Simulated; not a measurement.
# Zr4Pd12, PBE: a self-consistent calculation at fixed positions

Program: an electronic-structure code (development build), plane waves with its own PAW datasets. The cell matches entry 1523504 of the Crystallography Open Database, at 1.021 times its volume per atom.

## Input

Lengths are in Å, energies in eV and positions fractional. Keys for the starting density, mixing and convergence are left out.

```yaml
crystal:
  lattice:
    - [2.825724, 4.894293, 0.0]
    - [-2.825724, 4.894293, 0.0]
    - [0.0, 0.0, 9.299915]
  atoms:
    - { symbol: Zr, position: [0.0, 0.0, 0.0] }
    - { symbol: Zr, position: [0.0, 0.0, 0.5] }
    - { symbol: Zr, position: [0.3333, 0.3334, 0.25] }
    - { symbol: Zr, position: [0.6666, 0.6667, 0.75] }
    - { symbol: Pd, position: [0.833, 0.833, 0.25] }
    - { symbol: Pd, position: [0.167, 0.666, 0.75] }
    - { symbol: Pd, position: [0.334, 0.833, 0.25] }
    - { symbol: Pd, position: [0.167, 0.167, 0.75] }
    - { symbol: Pd, position: [0.833, 0.334, 0.25] }
    - { symbol: Pd, position: [0.666, 0.167, 0.75] }
    - { symbol: Pd, position: [0.5, 0.5, 0.0] }
    - { symbol: Pd, position: [0.5, 0.0, 0.5] }
    - { symbol: Pd, position: [0.0, 0.5, 0.0] }
    - { symbol: Pd, position: [0.5, 0.5, 0.5] }
    - { symbol: Pd, position: [0.5, 0.0, 0.0] }
    - { symbol: Pd, position: [0.0, 0.5, 0.5] }
kpoints:
  mp_grid: { grid: [4, 4, 2], shift: [0.0, 0.0, 0.0] }
magnetization:
  spin_polarized: false
scf:
  occupations: { method: fermi_dirac }
  lower_state_search: "off"
hamiltonian:
  pseudopotentials: { kind: paw }
  xc: pbe
basis:
  ecutwfc: 420
```

## Result

- Free energy: -100422.8381 eV per cell, -6276.4274 eV per atom (its zero depends on the PAW datasets)
- Energy extrapolated to zero smearing: -100422.7876 eV per cell
- Valence electrons: 264
- k-points at the start of the run: 14
- Spin: not polarised

Electrons near each atom are the smooth valence density's integral over a sphere (radii in Å: Zr 1.40, Pd 1.40). The spheres may overlap, only waves up to 11 Å⁻¹ are summed, and the values aren't ionic charges.

| Atom | Electrons |
|---|---|
| Zr 1 | 10.07 |
| Zr 2 | 10.07 |
| Zr 3 | 10.06 |
| Zr 4 | 10.06 |
| Pd 5 | 17.44 |
| Pd 6 | 17.44 |
| Pd 7 | 17.44 |
| Pd 8 | 17.44 |
| Pd 9 | 17.44 |
| Pd 10 | 17.44 |
| Pd 11 | 17.44 |
| Pd 12 | 17.44 |
| Pd 13 | 17.44 |
| Pd 14 | 17.44 |
| Pd 15 | 17.44 |
| Pd 16 | 17.44 |

Long-wave Fourier components of the smooth valence density, as its integral over the cell times exp(-iG·r), in electrons:

| h k l | d, Å | Re | Im |
|---|---|---|---|
| 0 1 0 | 4.894 | -6.44 | 0.00 |
| 1 0 0 | 4.894 | -6.44 | 0.00 |
| 1 1 0 | 4.894 | -6.44 | 0.00 |
| 0 1 1 | 4.331 | 11.0 | 0.00 |
| 0 1 -1 | 4.331 | -11.0 | 0.00 |
| 1 0 1 | 4.331 | 11.0 | 0.00 |
| 1 0 -1 | 4.331 | -11.0 | 0.00 |
| 1 1 1 | 4.331 | -11.0 | 0.00 |
| 1 1 -1 | 4.331 | 11.0 | 0.00 |
| 0 1 2 | 3.371 | -18.0 | 0.00 |
| 0 1 -2 | 3.371 | -18.0 | 0.00 |
| 1 0 2 | 3.371 | -18.0 | 0.00 |
| 1 0 -2 | 3.371 | -18.0 | 0.00 |
| 1 1 2 | 3.371 | -18.0 | 0.00 |

This state isn't known to be the ground state.
